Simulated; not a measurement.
# Ge6F10, a composed functional: a self-consistent calculation at fixed positions

Program: an electronic-structure code (development build), plane waves with its own PAW datasets. The cell is a known structure type with other elements put in, at an estimated volume. It was generated, and needn't be a real material.

## Input

Lengths are in Å, energies in eV and positions fractional. Keys for the starting density, mixing and convergence are left out.

```yaml
crystal:
  lattice:
    - [3.581623, 6.20355, 0.0]
    - [-3.581623, 6.20355, 0.0]
    - [0.0, 0.0, 4.963996]
  atoms:
    - { symbol: Ge, position: [0.6, 0.4, 0.25] }
    - { symbol: Ge, position: [0.6, 0.0, 0.75] }
    - { symbol: Ge, position: [0.0, 0.6, 0.25] }
    - { symbol: Ge, position: [0.4, 0.6, 0.75] }
    - { symbol: Ge, position: [0.4, 0.0, 0.25] }
    - { symbol: Ge, position: [0.0, 0.4, 0.75] }
    - { symbol: F, position: [0.3333, 0.3334, 0.0] }
    - { symbol: F, position: [0.6666, 0.6667, 0.5] }
    - { symbol: F, position: [0.6667, 0.6666, 0.0] }
    - { symbol: F, position: [0.3334, 0.3333, 0.5] }
    - { symbol: F, position: [0.23, 0.77, 0.25] }
    - { symbol: F, position: [0.23, 0.0, 0.75] }
    - { symbol: F, position: [0.0, 0.23, 0.25] }
    - { symbol: F, position: [0.77, 0.23, 0.75] }
    - { symbol: F, position: [0.77, 0.0, 0.25] }
    - { symbol: F, position: [0.0, 0.77, 0.75] }
kpoints:
  mp_grid: { grid: [3, 3, 4], shift: [0.0, 0.0, 0.0] }
magnetization:
  spin_polarized: false
scf:
  occupations: { method: fermi_dirac }
  lower_state_search: "off"
hamiltonian:
  pseudopotentials: { kind: paw }
  xc: { exchange: r2scan, correlation: pbe }
total_charge: 1
basis:
  ecutwfc: 500
```

## Result

- Free energy: -33910.1755 eV per cell, -2119.3860 eV per atom (its zero depends on the PAW datasets)
- Energy extrapolated to zero smearing: -33910.1126 eV per cell
- Valence electrons: 153
- k-points at the start of the run: 14
- Spin: not polarised

Electrons near each atom are the smooth valence density's integral over a sphere (radii in Å: Ge 1.40, F 0.96). The spheres may overlap, only waves up to 11 Å⁻¹ are summed, and the values aren't ionic charges.

| Atom | Electrons |
|---|---|
| Ge 1 | 12.12 |
| Ge 2 | 12.12 |
| Ge 3 | 12.12 |
| Ge 4 | 12.12 |
| Ge 5 | 12.12 |
| Ge 6 | 12.12 |
| F 7 | 6.69 |
| F 8 | 6.69 |
| F 9 | 6.69 |
| F 10 | 6.69 |
| F 11 | 6.63 |
| F 12 | 6.63 |
| F 13 | 6.63 |
| F 14 | 6.63 |
| F 15 | 6.63 |
| F 16 | 6.63 |

Long-wave Fourier components of the smooth valence density, as its integral over the cell times exp(-iG·r), in electrons:

| h k l | d, Å | Re | Im |
|---|---|---|---|
| 0 1 0 | 6.204 | -11.7 | 0.00 |
| 1 0 0 | 6.204 | -11.7 | 0.00 |
| 1 1 0 | 6.204 | -11.7 | 0.00 |
| 1 -1 0 | 3.582 | -11.7 | 0.00 |
| 1 2 0 | 3.582 | -11.7 | 0.00 |
| 2 1 0 | 3.582 | -11.7 | 0.00 |
| 0 2 0 | 3.102 | 10.1 | 0.00 |
| 2 0 0 | 3.102 | 10.1 | 0.00 |
| 2 2 0 | 3.102 | 10.0 | 0.00 |
| 1 -1 1 | 2.905 | -20.6 | 0.00 |
| 1 -1 -1 | 2.905 | 20.6 | 0.00 |
| 1 2 1 | 2.905 | -20.6 | 0.00 |
| 1 2 -1 | 2.905 | 20.6 | 0.00 |
| 2 1 1 | 2.905 | 20.6 | 0.00 |

This state isn't known to be the ground state.
